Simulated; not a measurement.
# CuO2Ca2Br2, PBE: a self-consistent calculation at fixed positions

Program: an electronic-structure code (development build), plane waves with its own PAW datasets. The cell is strained, with displaced atoms. It was generated, and needn't be a real material.

## Input

Lengths are in Å, energies in eV and positions fractional. Keys for the starting density, mixing and convergence are left out.

```yaml
crystal:
  lattice:
    - [0.065209, 3.627725, 0.047615]
    - [3.778047, 0.065209, -0.040405]
    - [2.011635, 1.7404, -8.813971]
  atoms:
    - { symbol: Cu, position: [0.015728, 0.971081, 0.004906] }
    - { symbol: O, position: [0.474456, 0.013557, 0.9962] }
    - { symbol: O, position: [0.9939, 0.539147, 0.990319] }
    - { symbol: Ca, position: [0.409897, 0.392398, 0.187991] }
    - { symbol: Ca, position: [0.563529, 0.600193, 0.816931] }
    - { symbol: Br, position: [0.149018, 0.164483, 0.659584] }
    - { symbol: Br, position: [0.830999, 0.817026, 0.327101] }
kpoints:
  mp_grid: { grid: [5, 5, 2], shift: [0.0, 0.0, 0.0] }
magnetization:
  spin_polarized: false
scf:
  occupations: { method: fermi_dirac }
  lower_state_search: "off"
hamiltonian:
  pseudopotentials: { kind: paw }
  xc: pbe
basis:
  ecutwfc: 420
```

## Result

- Free energy: -16966.8054 eV per cell, -2423.8293 eV per atom (its zero depends on the PAW datasets)
- Energy extrapolated to zero smearing: -16966.7916 eV per cell
- Valence electrons: 65
- k-points at the start of the run: 26
- Spin: not polarised

Electrons near each atom are the smooth valence density's integral over a sphere (radii in Å: Cu 1.40, O 0.95, Ca 1.40, Br 1.40). The spheres may overlap, only waves up to 11 Å⁻¹ are summed, and the values aren't ionic charges.

| Atom | Electrons |
|---|---|
| Cu 1 | 20.43 |
| O 2 | 5.83 |
| O 3 | 5.81 |
| Ca 4 | 8.56 |
| Ca 5 | 8.60 |
| Br 6 | 6.18 |
| Br 7 | 6.20 |

Long-wave Fourier components of the smooth valence density, as its integral over the cell times exp(-iG·r), in electrons:

| h k l | d, Å | Re | Im |
|---|---|---|---|
| 0 0 1 | 8.814 | 30.8 | -0.40 |
| 0 0 2 | 4.407 | 12.5 | -0.23 |
| 0 1 1 | 3.708 | 8.38 | 3.31 |
| 0 1 0 | 3.676 | 8.78 | 3.60 |
| 1 0 0 | 3.569 | 8.25 | -2.83 |
| 1 0 1 | 3.533 | 8.91 | -2.72 |
| 0 1 2 | 3.208 | 9.54 | 1.21 |
| 0 1 -1 | 3.146 | 11.1 | 4.04 |
| 1 0 -1 | 3.121 | 9.32 | -1.77 |
| 1 0 2 | 3.050 | 11.6 | -3.28 |
| 0 0 3 | 2.938 | 18.1 | 0.99 |
| 1 1 1 | 2.663 | 19.9 | 2.56 |
| 0 1 3 | 2.605 | 24.8 | 1.51 |
| 1 -1 0 | 2.570 | 18.7 | -5.24 |

This state isn't known to be the ground state.
